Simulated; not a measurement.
# Se2N8W4, r2SCAN: a self-consistent calculation at fixed positions

Program: an electronic-structure code (development build), plane waves with its own PAW datasets. The cell is a known structure type with other elements put in, at an estimated volume. It was generated, and needn't be a real material.

## Input

Lengths are in Å, energies in eV and positions fractional. Keys for the starting density, mixing and convergence are left out.

```yaml
crystal:
  lattice:
    - [-3.000884, 0.0, 5.000488]
    - [3.000884, 0.0, 5.000488]
    - [3.000884, 6.194642, 0.0]
  atoms:
    - { symbol: Se, position: [0.125, 0.125, 0.25] }
    - { symbol: Se, position: [0.875, 0.875, 0.75] }
    - { symbol: "N", position: [0.3036, 0.1386, 0.1018] }
    - { symbol: "N", position: [0.1386, 0.3036, 0.3982] }
    - { symbol: "N", position: [0.2596, 0.7982, 0.3982] }
    - { symbol: "N", position: [0.7982, 0.2596, 0.1018] }
    - { symbol: "N", position: [0.6964, 0.8614, 0.8982] }
    - { symbol: "N", position: [0.8614, 0.6964, 0.6018] }
    - { symbol: "N", position: [0.7404, 0.2018, 0.6018] }
    - { symbol: "N", position: [0.2018, 0.7404, 0.8982] }
    - { symbol: W, position: [0.441, 0.441, 0.25] }
    - { symbol: W, position: [0.809, 0.809, 0.25] }
    - { symbol: W, position: [0.559, 0.559, 0.75] }
    - { symbol: W, position: [0.191, 0.191, 0.75] }
kpoints:
  mp_grid: { grid: [4, 4, 3], shift: [0.5, 0.5, 0.0] }
magnetization:
  spin_polarized: false
scf:
  occupations: { method: fermi_dirac }
  lower_state_search: "off"
hamiltonian:
  pseudopotentials: { kind: paw }
  xc: r2scan
basis:
  ecutwfc: 500
```

## Result

- Free energy: -55603.6442 eV per cell, -3971.6889 eV per atom (its zero depends on the PAW datasets)
- Energy extrapolated to zero smearing: -55603.5302 eV per cell
- Valence electrons: 128
- k-points at the start of the run: 16
- Spin: not polarised

Electrons near each atom are the smooth valence density's integral over a sphere (radii in Å: Se 1.40, N 1.02, W 1.40). The spheres may overlap, only waves up to 11 Å⁻¹ are summed, and the values aren't ionic charges.

| Atom | Electrons |
|---|---|
| Se 1 | 18.33 |
| Se 2 | 18.33 |
| N 3 | 5.16 |
| N 4 | 5.16 |
| N 5 | 5.16 |
| N 6 | 5.16 |
| N 7 | 5.16 |
| N 8 | 5.16 |
| N 9 | 5.16 |
| N 10 | 5.16 |
| W 11 | 11.89 |
| W 12 | 11.89 |
| W 13 | 11.89 |
| W 14 | 11.89 |

Long-wave Fourier components of the smooth valence density, as its integral over the cell times exp(-iG·r), in electrons:

| h k l | d, Å | Re | Im |
|---|---|---|---|
| 0 1 0 | 4.753 | 11.5 | 0.00 |
| 0 1 1 | 4.753 | -11.5 | 0.00 |
| 1 0 0 | 4.753 | 11.5 | 0.00 |
| 1 0 -1 | 4.753 | 11.5 | 0.00 |
| 1 1 1 | 3.891 | -6.35 | 0.00 |
| 1 1 -1 | 3.891 | 6.35 | 0.00 |
| 0 1 2 | 3.221 | -17.5 | 0.00 |
| 0 1 -1 | 3.221 | 17.5 | 0.00 |
| 1 0 1 | 3.221 | -17.5 | 0.00 |
| 1 0 -2 | 3.221 | -17.5 | 0.00 |
| 0 0 2 | 3.097 | -43.6 | 0.00 |
| 1 2 0 | 2.837 | -37.0 | 0.00 |
| 1 2 1 | 2.837 | -37.0 | 0.00 |
| 2 1 0 | 2.837 | -37.0 | 0.00 |

This state isn't known to be the ground state.
